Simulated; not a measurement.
# YNi2Ge2, r2SCAN: a self-consistent calculation at fixed positions

Program: an electronic-structure code (development build), plane waves with its own PAW datasets. The cell is a known structure type with other elements put in, then strained and with its atoms displaced. It was generated, and needn't be a real material.

## Input

Lengths are in Å, energies in eV and positions fractional. Keys for the starting density, mixing and convergence are left out.

```yaml
crystal:
  lattice:
    - [-0.001603, 4.060979, -0.219251]
    - [3.959464, -0.001603, 0.024282]
    - [1.950663, 2.284928, -4.728544]
  atoms:
    - { symbol: "Y", position: [0.066367, 0.947462, 0.985663] }
    - { symbol: Ni, position: [0.653266, 0.22711, 0.566689] }
    - { symbol: Ni, position: [0.237759, 0.713486, 0.497411] }
    - { symbol: Ge, position: [0.386345, 0.358676, 0.277144] }
    - { symbol: Ge, position: [0.590386, 0.699249, 0.750816] }
kpoints:
  mp_grid: { grid: [5, 5, 4], shift: [0.0, 0.5, 0.0] }
magnetization:
  spin_polarized: false
scf:
  occupations: { method: fermi_dirac }
  lower_state_search: "off"
hamiltonian:
  pseudopotentials: { kind: paw }
  xc: r2scan
basis:
  ecutwfc: 500
```

## Result

- Free energy: -24156.2562 eV per cell, -4831.2512 eV per atom (its zero depends on the PAW datasets)
- Energy extrapolated to zero smearing: -24156.2129 eV per cell
- Valence electrons: 75
- k-points at the start of the run: 51
- Spin: not polarised

Electrons near each atom are the smooth valence density's integral over a sphere (radii in Å: Y 1.40, Ni 1.38, Ge 1.40). The spheres may overlap, only waves up to 11 Å⁻¹ are summed, and the values aren't ionic charges.

| Atom | Electrons |
|---|---|
| Y 1 | 9.21 |
| Ni 2 | 18.55 |
| Ni 3 | 18.18 |
| Ge 4 | 13.58 |
| Ge 5 | 14.06 |

Long-wave Fourier components of the smooth valence density, as its integral over the cell times exp(-iG·r), in electrons:

| h k l | d, Å | Re | Im |
|---|---|---|---|
| 0 0 1 | 4.610 | -24.6 | 7.10 |
| 1 0 1 | 3.860 | -3.82 | -1.84 |
| 0 1 0 | 3.654 | -5.26 | 3.76 |
| 0 1 1 | 3.622 | -3.72 | 7.29 |
| 1 0 0 | 3.563 | -18.6 | -6.46 |
| 1 1 1 | 2.829 | -1.89 | -12.3 |
| 1 -1 0 | 2.828 | -5.03 | -2.92 |
| 1 0 2 | 2.586 | 24.2 | -2.90 |
| 1 -1 1 | 2.507 | 19.5 | -5.12 |
| 1 1 2 | 2.487 | 27.6 | 3.64 |
| 0 1 -1 | 2.442 | 15.4 | -2.14 |
| 0 1 2 | 2.414 | 2.22 | 0.61 |
| 1 1 0 | 2.342 | 21.3 | 11.7 |
| 1 0 -1 | 2.328 | 23.3 | 5.68 |

This state isn't known to be the ground state.
